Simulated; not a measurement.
# Y2Pd4Sn2, r2SCAN: a self-consistent calculation at fixed positions

Program: an electronic-structure code (development build), plane waves with its own PAW datasets. The cell is strained, with displaced atoms. It was generated, and needn't be a real material.

## Input

Lengths are in Å, energies in eV and positions fractional. Keys for the starting density, mixing and convergence are left out.

```yaml
crystal:
  lattice:
    - [-3.421969, 0.033122, 3.416306]
    - [3.413255, 0.003904, 3.407592]
    - [-0.029218, 6.813934, 0.037027]
  atoms:
    - { symbol: "Y", position: [0.014901, 0.004713, 0.514454] }
    - { symbol: "Y", position: [0.46153, 0.496237, 0.989839] }
    - { symbol: Pd, position: [0.995853, 0.509901, 0.218565] }
    - { symbol: Pd, position: [0.47252, 0.008611, 0.761888] }
    - { symbol: Pd, position: [0.989214, 0.4831, 0.75743] }
    - { symbol: Pd, position: [0.493298, 0.997584, 0.26797] }
    - { symbol: Sn, position: [0.010317, 0.010894, 0.003327] }
    - { symbol: Sn, position: [0.531665, 0.509716, 0.496158] }
kpoints:
  mp_grid: { grid: [4, 4, 3], shift: [0.0, 0.0, 0.5] }
magnetization:
  spin_polarized: false
scf:
  occupations: { method: methfessel_paxton, width: 0.0191 }
  lower_state_search: "off"
hamiltonian:
  pseudopotentials: { kind: paw }
  xc: r2scan
basis:
  ecutwfc: 500
```

## Result

- Free energy: -47746.4118 eV per cell, -5968.3015 eV per atom (its zero depends on the PAW datasets)
- Energy extrapolated to zero smearing: -47746.4118 eV per cell
- Valence electrons: 122
- k-points at the start of the run: 26
- Spin: not polarised

Electrons near each atom are the smooth valence density's integral over a sphere (radii in Å: Y 1.40, Pd 1.40, Sn 1.40). The spheres may overlap, only waves up to 11 Å⁻¹ are summed, and the values aren't ionic charges.

| Atom | Electrons |
|---|---|
| Y 1 | 8.88 |
| Y 2 | 8.95 |
| Pd 3 | 17.33 |
| Pd 4 | 17.37 |
| Pd 5 | 17.36 |
| Pd 6 | 17.30 |
| Sn 7 | 12.31 |
| Sn 8 | 12.26 |

Long-wave Fourier components of the smooth valence density, as the integral over the cell of the density times exp(-iG·r), in electrons:

| h k l | d, Å | Re | Im |
|---|---|---|---|
| 0 0 1 | 6.813 | 3.41 | 1.23 |
| 1 0 0 | 4.835 | 0.57 | -3.01 |
| 0 1 0 | 4.823 | 0.06 | -1.76 |
| 1 0 1 | 3.969 | 11.7 | -3.02 |
| 0 1 1 | 3.940 | 5.69 | -1.19 |
| 0 1 -1 | 3.934 | -0.95 | -1.26 |
| 1 0 -1 | 3.918 | 8.84 | -4.19 |
| 1 -1 0 | 3.417 | -21.1 | -4.18 |
| 1 1 0 | 3.412 | -21.6 | -6.73 |
| 0 0 2 | 3.407 | -19.9 | 0.79 |
| 1 -1 1 | 3.065 | -1.60 | 2.78 |
| 1 1 1 | 3.064 | 0.79 | 3.49 |
| 1 -1 -1 | 3.044 | -3.22 | 1.86 |
| 1 1 -1 | 3.038 | -5.44 | 2.61 |

This state isn't known to be the ground state.
